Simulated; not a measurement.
# SnAgSc, PBE: a self-consistent calculation at fixed positions

Program: an electronic-structure code (development build), plane waves with its own PAW datasets. The cell is disordered. It was generated, and needn't be a real material.

## Input

Lengths are in Å, energies in eV and positions fractional. Keys for the starting density, mixing and convergence are left out.

```yaml
crystal:
  lattice:
    - [3.629939, -0.258517, -1.039724]
    - [0.503237, 4.79841, -0.838495]
    - [0.2491, -0.629845, 4.381871]
  atoms:
    - { symbol: Sn, position: [0.094358, 0.515207, 0.079356] }
    - { symbol: Ag, position: [0.494692, 0.399433, 0.594981] }
    - { symbol: Sc, position: [0.642099, 0.004249, 0.987533] }
kpoints:
  mp_grid: { grid: [5, 4, 4], shift: [0.5, 0.0, 0.5] }
magnetization:
  spin_polarized: false
scf:
  occupations: { method: fermi_dirac }
  lower_state_search: "off"
hamiltonian:
  pseudopotentials: { kind: paw }
  xc: pbe
basis:
  ecutwfc: 420
```

## Result

- Free energy: -15750.5082 eV per cell, -5250.1694 eV per atom (its zero depends on the PAW datasets)
- Energy extrapolated to zero smearing: -15750.4550 eV per cell
- Valence electrons: 44
- k-points at the start of the run: 40
- Spin: not polarised

Electrons near each atom are the smooth valence density's integral over a sphere (radii in Å: Sn 1.40, Ag 1.40, Sc 1.40). The spheres may overlap, only waves up to 11 Å⁻¹ are summed, and the values aren't ionic charges.

| Atom | Electrons |
|---|---|
| Sn 1 | 12.36 |
| Ag 2 | 18.18 |
| Sc 3 | 9.39 |

Long-wave Fourier components of the smooth valence density, as the integral over the cell of the density times exp(-iG·r), in electrons:

| h k l | d, Å | Re | Im |
|---|---|---|---|
| 0 1 0 | 4.667 | -15.3 | -8.56 |
| 0 0 1 | 4.146 | 4.34 | 4.19 |
| 1 0 0 | 3.701 | -10.9 | -0.15 |
| 0 1 -1 | 3.682 | 3.26 | 9.01 |
| 1 0 -1 | 3.073 | 15.0 | 12.0 |
| 1 1 0 | 2.924 | -0.10 | 17.6 |
| 1 1 -1 | 2.893 | -14.8 | -5.09 |
| 1 -1 0 | 2.877 | -0.65 | 1.34 |
| 0 1 1 | 2.727 | 11.3 | 4.84 |
| 1 0 1 | 2.529 | 8.65 | -8.00 |
| 1 -1 1 | 2.398 | -10.9 | 18.6 |
| 0 2 -1 | 2.349 | 13.7 | -8.44 |
| 0 2 0 | 2.333 | 14.0 | 8.09 |
| 1 -1 -1 | 2.330 | -19.2 | 4.01 |

This state isn't known to be the ground state.
